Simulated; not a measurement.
# TbB2Os2, a composed functional: a self-consistent calculation at fixed positions

Program: an electronic-structure code (development build), plane waves with its own PAW datasets. The cell is a known structure type with other elements put in, at an estimated volume. It was generated, and needn't be a real material.

## Input

Lengths are in Å, energies in eV and positions fractional. Keys for the starting density, mixing and convergence are left out.

```yaml
crystal:
  lattice:
    - [0.0, 3.793342, 0.0]
    - [3.793342, 0.0, 0.0]
    - [1.896671, 1.896671, -4.505721]
  atoms:
    - { symbol: Tb, position: [0.0, 0.0, 0.0] }
    - { symbol: B, position: [0.3697, 0.3697, 0.2606] }
    - { symbol: B, position: [0.6303, 0.6303, 0.7394] }
    - { symbol: Os, position: [0.75, 0.25, 0.5] }
    - { symbol: Os, position: [0.25, 0.75, 0.5] }
kpoints:
  mp_grid: { grid: [3, 3, 2], shift: [0, 0, 0] }
magnetization:
  spin_polarized: false
scf:
  occupations: { method: gaussian, width: 0.0124 }
hamiltonian:
  pseudopotentials: { kind: paw }
  xc: { preset: r2scan0, exx: 0.082 }
basis:
  ecutwfc: 500
```

## Result

The hybrid ran on the mesh above. Its free energy and density were then corrected to a 5×5×4 mesh, by adding the change that an r2SCAN run showed between the two meshes.

- Free energy: -33057.2006 eV per cell, -6611.4401 eV per atom (its zero depends on the PAW datasets)
- Valence electrons: 57
- Spin: not polarised

Electrons near each atom are the smooth valence density's integral over a sphere (radii in Å: Tb 1.40, B 1.15, Os 1.40). The spheres may overlap, only waves up to 11 Å⁻¹ are summed, and the values aren't ionic charges.

| Atom | Electrons |
|---|---|
| Tb 1 | 16.97 |
| B 2 | 3.12 |
| B 3 | 3.12 |
| Os 4 | 15.45 |
| Os 5 | 15.45 |

Long-wave Fourier components of the smooth valence density, as its integral over the cell times exp(-iG·r), in electrons:

| h k l | d, Å | Re | Im |
|---|---|---|---|
| 0 0 1 | 4.506 | -10.2 | 0.00 |
| 0 1 0 | 3.496 | 10.6 | 0.00 |
| 0 1 1 | 3.496 | 10.6 | 0.00 |
| 1 0 0 | 3.496 | 10.6 | 0.00 |
| 1 0 1 | 3.496 | 10.6 | 0.00 |
| 1 1 1 | 2.682 | -3.27 | 0.00 |
| 1 -1 0 | 2.682 | -3.28 | 0.00 |
| 0 1 2 | 2.355 | 10.5 | 0.00 |
| 0 1 -1 | 2.355 | 10.5 | 0.00 |
| 1 0 2 | 2.355 | 10.5 | 0.00 |
| 1 0 -1 | 2.355 | 10.5 | 0.00 |
| 1 1 0 | 2.305 | 21.9 | 0.00 |
| 1 1 2 | 2.305 | 21.9 | 0.00 |
| 1 -1 1 | 2.305 | 21.9 | 0.00 |

This state isn't known to be the ground state.
